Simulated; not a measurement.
# Ba2CaOsO6, BLYP: a self-consistent calculation at fixed positions

Program: an electronic-structure code (development build), plane waves with its own PAW datasets. The cell matches entry 1529019 of the Crystallography Open Database, at 0.968 times its volume per atom.

## Input

Lengths are in Å, energies in eV and positions fractional. Keys for the starting density, mixing and convergence are left out.

```yaml
crystal:
  lattice:
    - [0.0, 4.13439434, 4.13439434]
    - [4.13439434, 0.0, 4.13439434]
    - [4.13439434, 4.13439434, 0.0]
  atoms:
    - { symbol: Ba, position: [0.25, 0.25, 0.25] }
    - { symbol: Ba, position: [0.75, 0.75, 0.75] }
    - { symbol: Ca, position: [0.5, 0.5, 0.5] }
    - { symbol: Os, position: [0.0, 0.0, 0.0] }
    - { symbol: O, position: [0.767, 0.233, 0.233] }
    - { symbol: O, position: [0.233, 0.767, 0.233] }
    - { symbol: O, position: [0.233, 0.767, 0.767] }
    - { symbol: O, position: [0.767, 0.233, 0.767] }
    - { symbol: O, position: [0.233, 0.233, 0.767] }
    - { symbol: O, position: [0.767, 0.767, 0.233] }
kpoints:
  mp_grid: { grid: [4, 4, 4], shift: [0.0, 0.0, 0.0] }
magnetization:
  spin_polarized: false
scf:
  occupations: { method: gaussian, width: 0.025 }
  lower_state_search: "off"
hamiltonian:
  pseudopotentials: { kind: paw }
  xc: blyp
basis:
  ecutwfc: 420
```

## Result

- Free energy: -28593.5517 eV per cell, -2859.3552 eV per atom (its zero depends on the PAW datasets)
- Energy extrapolated to zero smearing: -28593.5485 eV per cell
- Valence electrons: 82
- k-points at the start of the run: 8
- Spin: not polarised

Electrons near each atom are the smooth valence density's integral over a sphere (radii in Å: Ba 1.40, Ca 1.40, Os 1.40, O 0.95). The spheres may overlap, only waves up to 11 Å⁻¹ are summed, and the values aren't ionic charges.

| Atom | Electrons |
|---|---|
| Ba 1 | 7.38 |
| Ba 2 | 7.38 |
| Ca 3 | 9.00 |
| Os 4 | 15.79 |
| O 5 | 5.73 |
| O 6 | 5.73 |
| O 7 | 5.73 |
| O 8 | 5.73 |
| O 9 | 5.73 |
| O 10 | 5.73 |

Long-wave Fourier components of the smooth valence density, as its integral over the cell times exp(-iG·r), in electrons:

| h k l | d, Å | Re | Im |
|---|---|---|---|
| 0 0 1 | 4.774 | 8.04 | 0.00 |
| 0 1 0 | 4.774 | 8.04 | 0.00 |
| 1 0 0 | 4.774 | 8.04 | 0.00 |
| 1 1 1 | 4.774 | 8.04 | 0.00 |
| 0 1 1 | 4.134 | 18.3 | 0.00 |
| 1 0 1 | 4.134 | 18.3 | 0.00 |
| 1 1 0 | 4.134 | 18.3 | 0.00 |
| 0 1 -1 | 2.924 | 12.2 | 0.00 |
| 1 0 -1 | 2.924 | 12.2 | 0.00 |
| 1 1 2 | 2.924 | 12.2 | 0.00 |
| 1 2 1 | 2.924 | 12.2 | 0.00 |
| 1 -1 0 | 2.924 | 12.2 | 0.00 |
| 2 1 1 | 2.924 | 12.2 | 0.00 |
| 0 1 2 | 2.493 | 1.57 | 0.00 |

This state isn't known to be the ground state.
